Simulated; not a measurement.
# Ni2Ag2Cl2, LDA: a self-consistent calculation at fixed positions

Program: an electronic-structure code (development build), plane waves with its own PAW datasets. The cell is a known structure type with other elements put in, at an estimated volume. It was generated, and needn't be a real material.

## Input

Lengths are in Å, energies in eV and positions fractional. Keys for the starting density, mixing and convergence are left out.

```yaml
crystal:
  lattice:
    - [4.063766, 0.0, 0.0]
    - [0.0, 4.029118, 0.0]
    - [0.0, 0.0, 6.246618]
  atoms:
    - { symbol: Ni, position: [0.25, 0.75, 0.105] }
    - { symbol: Ni, position: [0.75, 0.25, 0.895] }
    - { symbol: Ag, position: [0.25, 0.25, 0.449] }
    - { symbol: Ag, position: [0.75, 0.75, 0.551] }
    - { symbol: Cl, position: [0.25, 0.25, 0.873] }
    - { symbol: Cl, position: [0.75, 0.75, 0.127] }
kpoints:
  mp_grid: { grid: [5, 5, 3], shift: [0.5, 0.0, 0.0] }
magnetization:
  spin_polarized: false
scf:
  occupations: { method: fermi_dirac }
  lower_state_search: "off"
hamiltonian:
  pseudopotentials: { kind: paw }
  xc: lda
basis:
  ecutwfc: 420
```

## Result

- Free energy: -28549.0229 eV per cell, -4758.1705 eV per atom (its zero depends on the PAW datasets)
- Energy extrapolated to zero smearing: -28548.9403 eV per cell
- Valence electrons: 88
- k-points at the start of the run: 18
- Spin: not polarised

Electrons near each atom are the smooth valence density's integral over a sphere (radii in Å: Ni 1.38, Ag 1.40, Cl 1.28). The spheres may overlap, only waves up to 11 Å⁻¹ are summed, and the values aren't ionic charges.

| Atom | Electrons |
|---|---|
| Ni 1 | 18.07 |
| Ni 2 | 18.07 |
| Ag 3 | 17.92 |
| Ag 4 | 17.92 |
| Cl 5 | 6.59 |
| Cl 6 | 6.59 |

Long-wave Fourier components of the smooth valence density, as its integral over the cell times exp(-iG·r), in electrons:

| h k l | d, Å | Re | Im |
|---|---|---|---|
| 0 0 1 | 6.247 | 2.15 | 0.00 |
| 1 0 1 | 3.406 | -20.6 | 0.00 |
| 1 0 -1 | 3.406 | 20.6 | 0.00 |
| 0 1 1 | 3.386 | 14.7 | 0.00 |
| 0 1 -1 | 3.386 | -14.7 | 0.00 |
| 0 0 2 | 3.123 | 27.5 | 0.00 |
| 1 1 0 | 2.861 | -4.12 | 0.00 |
| 1 -1 0 | 2.861 | 4.12 | 0.00 |
| 1 1 1 | 2.601 | 37.5 | 0.00 |
| 1 1 -1 | 2.601 | 37.5 | 0.00 |
| 1 -1 1 | 2.601 | -37.5 | 0.00 |
| 1 -1 -1 | 2.601 | -37.5 | 0.00 |
| 1 0 2 | 2.476 | -5.99 | 0.00 |
| 1 0 -2 | 2.476 | 5.99 | 0.00 |

This state isn't known to be the ground state.
